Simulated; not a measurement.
# FeBr2, revPBE: a self-consistent calculation at fixed positions

Program: an electronic-structure code (development build), plane waves with its own PAW datasets. The cell is a known structure type with other elements put in, then strained and with its atoms displaced. It was generated, and needn't be a real material.

## Input

Lengths are in Å, energies in eV and positions fractional. Keys for the starting density, mixing and convergence are left out.

```yaml
crystal:
  lattice:
    - [1.801242, 2.956092, 0.062239]
    - [-1.929031, 3.02987, -0.028248]
    - [0.144753, 0.031394, 6.051701]
  atoms:
    - { symbol: Fe, position: [0.01732, 0.978413, 0.00391] }
    - { symbol: Br, position: [0.367522, 0.3358, 0.204547] }
    - { symbol: Br, position: [0.664393, 0.661736, 0.767163] }
kpoints:
  mp_grid: { grid: [6, 6, 3], shift: [0.0, 0.5, 0.0] }
magnetization:
  spin_polarized: false
scf:
  occupations: { method: gaussian, width: 0.2618 }
  lower_state_search: "off"
hamiltonian:
  pseudopotentials: { kind: paw }
  xc: revpbe
basis:
  ecutwfc: 420
```

## Result

- Free energy: -10059.4493 eV per cell, -3353.1498 eV per atom (its zero depends on the PAW datasets)
- Energy extrapolated to zero smearing: -10059.4372 eV per cell
- Valence electrons: 30
- k-points at the start of the run: 54
- Spin: not polarised

Electrons near each atom are the smooth valence density's integral over a sphere (radii in Å: Fe 1.40, Br 1.40). The spheres may overlap, only waves up to 11 Å⁻¹ are summed, and the values aren't ionic charges.

| Atom | Electrons |
|---|---|
| Fe 1 | 15.80 |
| Br 2 | 6.23 |
| Br 3 | 6.16 |

Long-wave Fourier components of the smooth valence density, as the integral over the cell of the density times exp(-iG·r), in electrons:

| h k l | d, Å | Re | Im |
|---|---|---|---|
| 0 0 1 | 6.046 | 16.7 | -0.14 |
| 0 1 0 | 3.222 | 8.48 | 1.59 |
| 1 0 0 | 3.104 | 8.03 | -0.91 |
| 0 0 2 | 3.023 | 6.32 | -1.52 |
| 1 1 0 | 2.991 | 9.32 | 0.51 |
| 0 1 -1 | 2.886 | 14.9 | 1.51 |
| 1 0 1 | 2.816 | 6.40 | -1.44 |
| 0 1 1 | 2.803 | 6.29 | 0.77 |
| 1 0 -1 | 2.711 | 13.8 | -1.46 |
| 1 1 1 | 2.694 | 14.5 | 0.00 |
| 1 1 -1 | 2.668 | 6.36 | 1.35 |
| 0 1 -2 | 2.245 | 11.3 | 1.41 |
| 1 0 2 | 2.218 | 9.77 | -1.44 |
| 0 1 2 | 2.167 | 9.36 | 0.82 |

This state isn't known to be the ground state. Spin polarisation was switched off, and a magnetic state may lie much lower.
